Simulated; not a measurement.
# Y2Mn2P2F2, a composed functional: a self-consistent calculation at fixed positions

Program: an electronic-structure code (development build), plane waves with its own PAW datasets. The cell is a known structure type with other elements put in, at an estimated volume. It was generated, and needn't be a real material.

## Input

Lengths are in Å, energies in eV and positions fractional. Keys for the starting density, mixing and convergence are left out.

```yaml
crystal:
  lattice:
    - [3.947937, 0.0, 0.0]
    - [0.0, 3.947937, 0.0]
    - [0.0, 0.0, 8.77007]
  atoms:
    - { symbol: "Y", position: [0.5, 0.0, 0.16119] }
    - { symbol: "Y", position: [0.0, 0.5, 0.83881] }
    - { symbol: Mn, position: [0.0, 0.0, 0.5] }
    - { symbol: Mn, position: [0.5, 0.5, 0.5] }
    - { symbol: P, position: [0.0, 0.5, 0.3411] }
    - { symbol: P, position: [0.5, 0.0, 0.6589] }
    - { symbol: F, position: [0.0, 0.0, 0.0] }
    - { symbol: F, position: [0.5, 0.5, 0.0] }
kpoints:
  mp_grid: { grid: [5, 5, 2], shift: [0.5, 0.5, 0.5] }
magnetization:
  spin_polarized: false
scf:
  occupations: { method: fermi_dirac }
  lower_state_search: "off"
hamiltonian:
  pseudopotentials: { kind: paw }
  xc: { exchange: b88, correlation: pbe }
basis:
  ecutwfc: 420
```

## Result

- Free energy: -18681.4006 eV per cell, -2335.1751 eV per atom (its zero depends on the PAW datasets)
- Energy extrapolated to zero smearing: -18681.2381 eV per cell
- Valence electrons: 76
- k-points at the start of the run: 6
- Spin: not polarised

Electrons near each atom are the smooth valence density's integral over a sphere (radii in Å: Y 1.40, Mn 1.40, P 1.39, F 0.96). The spheres may overlap, only waves up to 11 Å⁻¹ are summed, and the values aren't ionic charges.

| Atom | Electrons |
|---|---|
| Y 1 | 8.72 |
| Y 2 | 8.72 |
| Mn 3 | 14.62 |
| Mn 4 | 14.62 |
| P 5 | 4.68 |
| P 6 | 4.68 |
| F 7 | 6.73 |
| F 8 | 6.73 |

Long-wave Fourier components of the smooth valence density, as its integral over the cell times exp(-iG·r), in electrons:

| h k l | d, Å | Re | Im |
|---|---|---|---|
| 0 0 1 | 8.770 | -9.61 | 0.00 |
| 0 0 2 | 4.385 | 28.1 | 0.00 |
| 0 1 1 | 3.600 | 0.00 | -6.39 |
| 0 1 -1 | 3.600 | 0.00 | 6.39 |
| 1 0 1 | 3.600 | 0.00 | 6.39 |
| 1 0 -1 | 3.600 | 0.00 | -6.39 |
| 0 1 2 | 2.934 | 0.00 | -12.1 |
| 0 1 -2 | 2.934 | 0.00 | 12.1 |
| 1 0 2 | 2.934 | 0.00 | 12.1 |
| 1 0 -2 | 2.934 | 0.00 | -12.1 |
| 0 0 3 | 2.923 | -16.5 | 0.00 |
| 1 1 0 | 2.792 | 17.8 | 0.00 |
| 1 -1 0 | 2.792 | 17.8 | 0.00 |
| 1 1 1 | 2.660 | -12.4 | 0.00 |

This state isn't known to be the ground state.
